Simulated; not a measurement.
# Mn4Ge4Mg4, PBE: a self-consistent calculation at fixed positions

Program: an electronic-structure code (development build), plane waves with its own PAW datasets. The cell is strained, with displaced atoms. It was generated, and needn't be a real material.

## Input

Lengths are in Å, energies in eV and positions fractional. Keys for the starting density, mixing and convergence are left out.

```yaml
crystal:
  lattice:
    - [3.907322, -0.084401, -6.5184]
    - [-0.014539, 4.1528, 0.042331]
    - [3.93224, 0.055323, 6.533499]
  atoms:
    - { symbol: Mn, position: [0.150037, 0.260963, 0.660645] }
    - { symbol: Mn, position: [0.645183, 0.25634, 0.122508] }
    - { symbol: Mn, position: [0.378317, 0.741731, 0.869908] }
    - { symbol: Mn, position: [0.860896, 0.805285, 0.360097] }
    - { symbol: Ge, position: [0.271028, 0.219226, 0.028225] }
    - { symbol: Ge, position: [0.713922, 0.266022, 0.492772] }
    - { symbol: Ge, position: [0.22321, 0.753651, 0.484697] }
    - { symbol: Ge, position: [0.758837, 0.822493, 0.018387] }
    - { symbol: Mg, position: [0.039482, 0.261644, 0.209742] }
    - { symbol: Mg, position: [0.533875, 0.247635, 0.69072] }
    - { symbol: Mg, position: [0.464134, 0.719798, 0.291927] }
    - { symbol: Mg, position: [0.951747, 0.742754, 0.801104] }
kpoints:
  mp_grid: { grid: [3, 4, 3], shift: [0.5, 0.5, 0.0] }
magnetization:
  spin_polarized: false
scf:
  occupations: { method: fermi_dirac }
  lower_state_search: "off"
hamiltonian:
  pseudopotentials: { kind: paw }
  xc: pbe
basis:
  ecutwfc: 420
```

## Result

- Free energy: -40469.1282 eV per cell, -3372.4274 eV per atom (its zero depends on the PAW datasets)
- Energy extrapolated to zero smearing: -40468.8662 eV per cell
- Valence electrons: 156
- k-points at the start of the run: 18
- Spin: not polarised

Electrons near each atom are the smooth valence density's integral over a sphere (radii in Å: Mn 1.40, Ge 1.40, Mg 1.40). The spheres may overlap, only waves up to 11 Å⁻¹ are summed, and the values aren't ionic charges.

| Atom | Electrons |
|---|---|
| Mn 1 | 14.36 |
| Mn 2 | 14.57 |
| Mn 3 | 14.42 |
| Mn 4 | 14.52 |
| Ge 5 | 13.05 |
| Ge 6 | 13.03 |
| Ge 7 | 13.07 |
| Ge 8 | 13.29 |
| Mg 9 | 9.02 |
| Mg 10 | 8.98 |
| Mg 11 | 9.00 |
| Mg 12 | 8.88 |

Long-wave Fourier components of the smooth valence density, as its integral over the cell times exp(-iG·r), in electrons:

| h k l | d, Å | Re | Im |
|---|---|---|---|
| 0 0 1 | 6.732 | 2.46 | -4.54 |
| 1 0 0 | 6.708 | -3.42 | 1.11 |
| 1 0 -1 | 6.525 | -34.9 | 2.16 |
| 0 1 0 | 4.152 | 6.17 | -1.74 |
| 1 0 1 | 3.920 | 8.47 | -0.26 |
| 1 0 -2 | 3.810 | -5.43 | 1.33 |
| 2 0 -1 | 3.797 | -0.77 | 6.81 |
| 1 -1 0 | 3.558 | 3.96 | 0.39 |
| 0 1 1 | 3.541 | 5.99 | -3.62 |
| 1 -1 -1 | 3.537 | 11.3 | 8.14 |
| 0 1 -1 | 3.527 | 3.56 | 2.33 |
| 1 1 0 | 3.504 | 2.96 | 10.4 |
| 1 1 -1 | 3.470 | -18.1 | 1.99 |
| 0 0 2 | 3.366 | 8.39 | -2.62 |

This state isn't known to be the ground state.
